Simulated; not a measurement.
# Ca10Pd6, r2SCAN: a self-consistent calculation at fixed positions

Program: an electronic-structure code (development build), plane waves with its own PAW datasets. The cell is a known structure type with other elements put in, at an estimated volume. It was generated, and needn't be a real material.

## Input

Lengths are in Å, energies in eV and positions fractional. Keys for the starting density, mixing and convergence are left out.

```yaml
crystal:
  lattice:
    - [0.0, 7.592953, 0.0]
    - [7.592953, 0.0, 0.0]
    - [3.796477, 3.796477, -6.944363]
  atoms:
    - { symbol: Ca, position: [0.0, 0.0, 0.0] }
    - { symbol: Ca, position: [0.5, 0.5, 0.0] }
    - { symbol: Pd, position: [0.25, 0.25, 0.5] }
    - { symbol: Pd, position: [0.75, 0.75, 0.5] }
    - { symbol: Ca, position: [0.8102, 0.3102, 0.7096] }
    - { symbol: Ca, position: [0.3102, 0.4802, 0.7096] }
    - { symbol: Ca, position: [0.4802, 0.9802, 0.7096] }
    - { symbol: Ca, position: [0.9802, 0.8102, 0.7096] }
    - { symbol: Ca, position: [0.6898, 0.5198, 0.2904] }
    - { symbol: Ca, position: [0.1898, 0.6898, 0.2904] }
    - { symbol: Ca, position: [0.0198, 0.1898, 0.2904] }
    - { symbol: Ca, position: [0.5198, 0.0198, 0.2904] }
    - { symbol: Pd, position: [0.8694, 0.3694, 0.0] }
    - { symbol: Pd, position: [0.3694, 0.1306, 0.0] }
    - { symbol: Pd, position: [0.1306, 0.6306, 0.0] }
    - { symbol: Pd, position: [0.6306, 0.8694, 0.0] }
kpoints:
  mp_grid: { grid: [3, 3, 3], shift: [0.0, 0.0, 0.0] }
magnetization:
  spin_polarized: false
scf:
  occupations: { method: fermi_dirac, width: 0.0729 }
  lower_state_search: "off"
hamiltonian:
  pseudopotentials: { kind: paw }
  xc: r2scan
basis:
  ecutwfc: 500
```

## Result

- Free energy: -60140.4247 eV per cell, -3758.7765 eV per atom (its zero depends on the PAW datasets)
- Energy extrapolated to zero smearing: -60140.3504 eV per cell
- Valence electrons: 208
- k-points at the start of the run: 6
- Spin: not polarised

Electrons near each atom are the smooth valence density's integral over a sphere (radii in Å: Ca 1.40, Pd 1.40). The spheres may overlap, only waves up to 11 Å⁻¹ are summed, and the values aren't ionic charges.

| Atom | Electrons |
|---|---|
| Ca 1 | 8.50 |
| Ca 2 | 8.50 |
| Pd 3 | 17.22 |
| Pd 4 | 17.22 |
| Ca 5 | 8.44 |
| Ca 6 | 8.44 |
| Ca 7 | 8.44 |
| Ca 8 | 8.44 |
| Ca 9 | 8.44 |
| Ca 10 | 8.44 |
| Ca 11 | 8.44 |
| Ca 12 | 8.44 |
| Pd 13 | 17.36 |
| Pd 14 | 17.36 |
| Pd 15 | 17.36 |
| Pd 16 | 17.36 |

Long-wave Fourier components of the smooth valence density, as its integral over the cell times exp(-iG·r), in electrons:

| h k l | d, Å | Re | Im |
|---|---|---|---|
| 0 0 1 | 6.944 | 33.2 | 0.00 |
| 1 1 1 | 5.369 | 1.75 | 0.00 |
| 1 -1 0 | 5.369 | 1.75 | 0.00 |
| 1 1 0 | 4.248 | -37.9 | 0.00 |
| 1 1 2 | 4.248 | -37.9 | 0.00 |
| 1 -1 1 | 4.248 | -37.9 | 0.00 |
| 1 -1 -1 | 4.248 | -37.9 | 0.00 |
| 0 2 1 | 3.796 | 11.0 | 0.00 |
| 2 0 1 | 3.796 | 11.0 | 0.00 |
| 0 0 2 | 3.472 | 46.7 | 0.00 |
| 0 2 0 | 3.331 | -11.1 | 0.00 |
| 0 2 2 | 3.331 | -11.1 | 0.00 |
| 2 0 0 | 3.331 | -11.1 | 0.00 |
| 2 0 2 | 3.331 | -11.1 | 0.00 |

This state isn't known to be the ground state.
